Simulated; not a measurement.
# LuMn5TaGe6, PBE: a self-consistent calculation at fixed positions

Program: an electronic-structure code (development build), plane waves with its own PAW datasets. The cell is a crystal's, with a point defect. It was generated, and needn't be a real material.

## Input

Lengths are in Å, energies in eV and positions fractional. Keys for the starting density, mixing and convergence are left out.

```yaml
crystal:
  lattice:
    - [2.554556, 4.457836, 0.024409]
    - [-2.565911, 4.464392, 0.002301]
    - [0.034509, 0.024071, 7.997336]
  atoms:
    - { symbol: Lu, position: [0.965868, 0.004965, 0.005576] }
    - { symbol: Mn, position: [0.483694, 0.512148, 0.267481] }
    - { symbol: Mn, position: [0.456295, 0.0176, 0.268622] }
    - { symbol: Mn, position: [0.014175, 0.452178, 0.241815] }
    - { symbol: Mn, position: [0.99904, 0.482887, 0.767344] }
    - { symbol: Ta, position: [0.502091, 0.025911, 0.742648] }
    - { symbol: Mn, position: [0.498148, 0.488412, 0.748045] }
    - { symbol: Ge, position: [0.344146, 0.355741, 0.488489] }
    - { symbol: Ge, position: [0.621744, 0.697661, 0.50523] }
    - { symbol: Ge, position: [0.320173, 0.358554, 0.012615] }
    - { symbol: Ge, position: [0.67955, 0.642634, 0.978029] }
    - { symbol: Ge, position: [0.024716, 0.98962, 0.3559] }
    - { symbol: Ge, position: [0.002278, 0.003525, 0.663042] }
kpoints:
  mp_grid: { grid: [4, 4, 3], shift: [0.0, 0.0, 0.0] }
magnetization:
  spin_polarized: false
scf:
  occupations: { method: fermi_dirac }
  lower_state_search: "off"
hamiltonian:
  pseudopotentials: { kind: paw }
  xc: pbe
basis:
  ecutwfc: 420
```

## Result

- Free energy: -69928.6348 eV per cell, -5379.1258 eV per atom (its zero depends on the PAW datasets)
- Energy extrapolated to zero smearing: -69928.3873 eV per cell
- Valence electrons: 197
- k-points at the start of the run: 26
- Spin: not polarised

Electrons near each atom are the smooth valence density's integral over a sphere (radii in Å: Lu 1.40, Mn 1.40, Ta 1.40, Ge 1.40). The spheres may overlap, only waves up to 11 Å⁻¹ are summed, and the values aren't ionic charges.

| Atom | Electrons |
|---|---|
| Lu 1 | 23.04 |
| Mn 2 | 15.09 |
| Mn 3 | 15.06 |
| Mn 4 | 15.02 |
| Mn 5 | 15.20 |
| Ta 6 | 11.88 |
| Mn 7 | 15.23 |
| Ge 8 | 13.57 |
| Ge 9 | 13.43 |
| Ge 10 | 13.53 |
| Ge 11 | 13.53 |
| Ge 12 | 13.21 |
| Ge 13 | 13.30 |

Long-wave Fourier components of the smooth valence density, as its integral over the cell times exp(-iG·r), in electrons:

| h k l | d, Å | Re | Im |
|---|---|---|---|
| 0 0 1 | 7.997 | 6.71 | -2.03 |
| 1 1 0 | 4.461 | 3.50 | -0.24 |
| 0 1 0 | 4.446 | -9.51 | -6.25 |
| 1 0 0 | 4.436 | -2.99 | -4.93 |
| 0 0 2 | 3.998 | -12.4 | 7.46 |
| 1 1 1 | 3.906 | 1.28 | 6.94 |
| 1 0 1 | 3.897 | 6.83 | 10.1 |
| 0 1 -1 | 3.893 | 3.90 | 0.92 |
| 1 1 -1 | 3.886 | 6.03 | 0.75 |
| 0 1 1 | 3.878 | -1.06 | -6.69 |
| 1 0 -1 | 3.862 | 26.2 | 4.31 |
| 1 1 2 | 2.986 | 14.1 | 4.74 |
| 1 0 2 | 2.986 | 6.26 | 3.50 |
| 0 1 -2 | 2.980 | 16.1 | 10.5 |

This state isn't known to be the ground state.
